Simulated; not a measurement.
# Zn4Ge4Ho4, r2SCAN: a self-consistent calculation at fixed positions

Program: an electronic-structure code (development build), plane waves with its own PAW datasets. The cell is a known structure type with other elements put in, at an estimated volume. It was generated, and needn't be a real material.

## Input

Lengths are in Å, energies in eV and positions fractional. Keys for the starting density, mixing and convergence are left out.

```yaml
crystal:
  lattice:
    - [7.113169, 0.0, 0.0]
    - [0.0, 4.153579, 0.0]
    - [0.0, 0.0, 8.227965]
  atoms:
    - { symbol: Zn, position: [0.134, 0.25, 0.069] }
    - { symbol: Zn, position: [0.366, 0.75, 0.569] }
    - { symbol: Zn, position: [0.634, 0.25, 0.431] }
    - { symbol: Zn, position: [0.866, 0.75, 0.931] }
    - { symbol: Ge, position: [0.262, 0.25, 0.381] }
    - { symbol: Ge, position: [0.238, 0.75, 0.881] }
    - { symbol: Ge, position: [0.762, 0.25, 0.119] }
    - { symbol: Ge, position: [0.738, 0.75, 0.619] }
    - { symbol: Ho, position: [0.033, 0.25, 0.681] }
    - { symbol: Ho, position: [0.467, 0.75, 0.181] }
    - { symbol: Ho, position: [0.533, 0.25, 0.819] }
    - { symbol: Ho, position: [0.967, 0.75, 0.319] }
kpoints:
  mp_grid: { grid: [3, 4, 3], shift: [0.0, 0.5, 0.0] }
magnetization:
  spin_polarized: false
scf:
  occupations: { method: cold, width: 0.0361 }
hamiltonian:
  pseudopotentials: { kind: paw }
  xc: r2scan
basis:
  ecutwfc: 500
```

## Result

- Free energy: -75832.5916 eV per cell, -6319.3826 eV per atom (its zero depends on the PAW datasets)
- Energy extrapolated to zero smearing: -75832.5834 eV per cell
- Valence electrons: 188
- k-points at the start of the run: 18 (the crystal's symmetry wasn't imposed)
- Spin: not polarised

Electrons near each atom are the smooth valence density's integral over a sphere (radii in Å: Zn 1.40, Ge 1.40, Ho 1.40). The spheres may overlap, only waves up to 11 Å⁻¹ are summed, and the values aren't ionic charges.

| Atom | Electrons |
|---|---|
| Zn 1 | 11.29 |
| Zn 2 | 11.29 |
| Zn 3 | 11.29 |
| Zn 4 | 11.29 |
| Ge 5 | 13.11 |
| Ge 6 | 13.11 |
| Ge 7 | 13.11 |
| Ge 8 | 13.11 |
| Ho 9 | 18.94 |
| Ho 10 | 18.94 |
| Ho 11 | 18.94 |
| Ho 12 | 18.94 |

Long-wave Fourier components of the smooth valence density, as the integral over the cell of the density times exp(-iG·r), in electrons:

| h k l | d, Å | Re | Im |
|---|---|---|---|
| 1 0 1 | 5.381 | -1.11 | 0.00 |
| 1 0 -1 | 5.381 | -1.11 | 0.00 |
| 0 0 2 | 4.114 | -13.1 | 0.00 |
| 0 1 1 | 3.708 | 10.4 | 0.00 |
| 0 1 -1 | 3.708 | -10.4 | 0.00 |
| 1 0 2 | 3.561 | 12.1 | 0.00 |
| 1 0 -2 | 3.561 | -12.1 | 0.00 |
| 2 0 0 | 3.557 | 8.66 | 0.00 |
| 1 1 1 | 3.288 | 10.9 | 0.00 |
| 1 1 -1 | 3.288 | 10.9 | 0.00 |
| 1 -1 1 | 3.288 | -10.9 | 0.00 |
| 1 -1 -1 | 3.288 | -10.9 | 0.00 |
| 2 0 1 | 3.265 | 10.4 | 0.00 |
| 2 0 -1 | 3.265 | -10.4 | 0.00 |

This state isn't known to be the ground state. Spin polarisation was switched off, and a magnetic state may lie much lower.
